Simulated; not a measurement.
# Tl4Se4, PBE: a self-consistent calculation at fixed positions

Program: an electronic-structure code (development build), plane waves with its own PAW datasets. The cell is strained, with displaced atoms. It was generated, and needn't be a real material.

## Input

Lengths are in Å, energies in eV and positions fractional. Keys for the starting density, mixing and convergence are left out.

```yaml
crystal:
  lattice:
    - [-4.201574, 4.004385, 3.558604]
    - [4.040557, -3.895086, 3.247612]
    - [4.061525, 3.755037, -3.432859]
  atoms:
    - { symbol: Tl, position: [0.255979, 0.264006, 0.031097] }
    - { symbol: Tl, position: [0.78678, 0.796688, 0.017684] }
    - { symbol: Tl, position: [0.718497, 0.242691, 0.480034] }
    - { symbol: Tl, position: [0.231624, 0.743204, 0.506819] }
    - { symbol: Se, position: [0.681421, 0.164588, 0.852031] }
    - { symbol: Se, position: [0.132395, 0.301602, 0.491241] }
    - { symbol: Se, position: [0.306716, 0.790006, 0.149726] }
    - { symbol: Se, position: [0.828266, 0.671105, 0.511974] }
kpoints:
  mp_grid: { grid: [4, 4, 3], shift: [0.5, 0.5, 0.0] }
magnetization:
  spin_polarized: false
scf:
  occupations: { method: fermi_dirac }
  lower_state_search: "off"
hamiltonian:
  pseudopotentials: { kind: paw }
  xc: pbe
basis:
  ecutwfc: 420
```

## Result

- Free energy: -67653.9688 eV per cell, -8456.7461 eV per atom (its zero depends on the PAW datasets)
- Energy extrapolated to zero smearing: -67653.9662 eV per cell
- Valence electrons: 116
- k-points at the start of the run: 24
- Spin: not polarised

Electrons near each atom are the smooth valence density's integral over a sphere (radii in Å: Tl 1.40, Se 1.40). The spheres may overlap, only waves up to 11 Å⁻¹ are summed, and the values aren't ionic charges.

| Atom | Electrons |
|---|---|
| Tl 1 | 11.18 |
| Tl 2 | 11.20 |
| Tl 3 | 11.49 |
| Tl 4 | 11.47 |
| Se 5 | 15.02 |
| Se 6 | 15.05 |
| Se 7 | 15.04 |
| Se 8 | 15.10 |

Long-wave Fourier components of the smooth valence density, as its integral over the cell times exp(-iG·r), in electrons:

| h k l | d, Å | Re | Im |
|---|---|---|---|
| 1 -1 0 | 5.696 | -13.4 | 2.37 |
| 0 0 1 | 5.505 | -11.5 | -3.82 |
| 1 0 -1 | 5.326 | 1.89 | -1.34 |
| 1 0 0 | 5.192 | 6.38 | 1.21 |
| 0 1 0 | 5.092 | 1.60 | 0.16 |
| 0 1 -1 | 5.035 | 3.05 | -0.98 |
| 1 -1 -1 | 4.046 | 5.45 | 5.69 |
| 1 -1 1 | 3.877 | 7.80 | 2.19 |
| 1 1 -1 | 3.399 | 15.6 | 9.49 |
| 2 -1 -1 | 3.285 | -32.5 | -3.01 |
| 2 -1 0 | 3.207 | 33.5 | 3.26 |
| 1 0 -2 | 3.172 | 37.3 | 3.17 |
| 1 -2 0 | 3.136 | -28.5 | 3.64 |
| 0 1 1 | 3.106 | 28.6 | 3.16 |

This state isn't known to be the ground state.
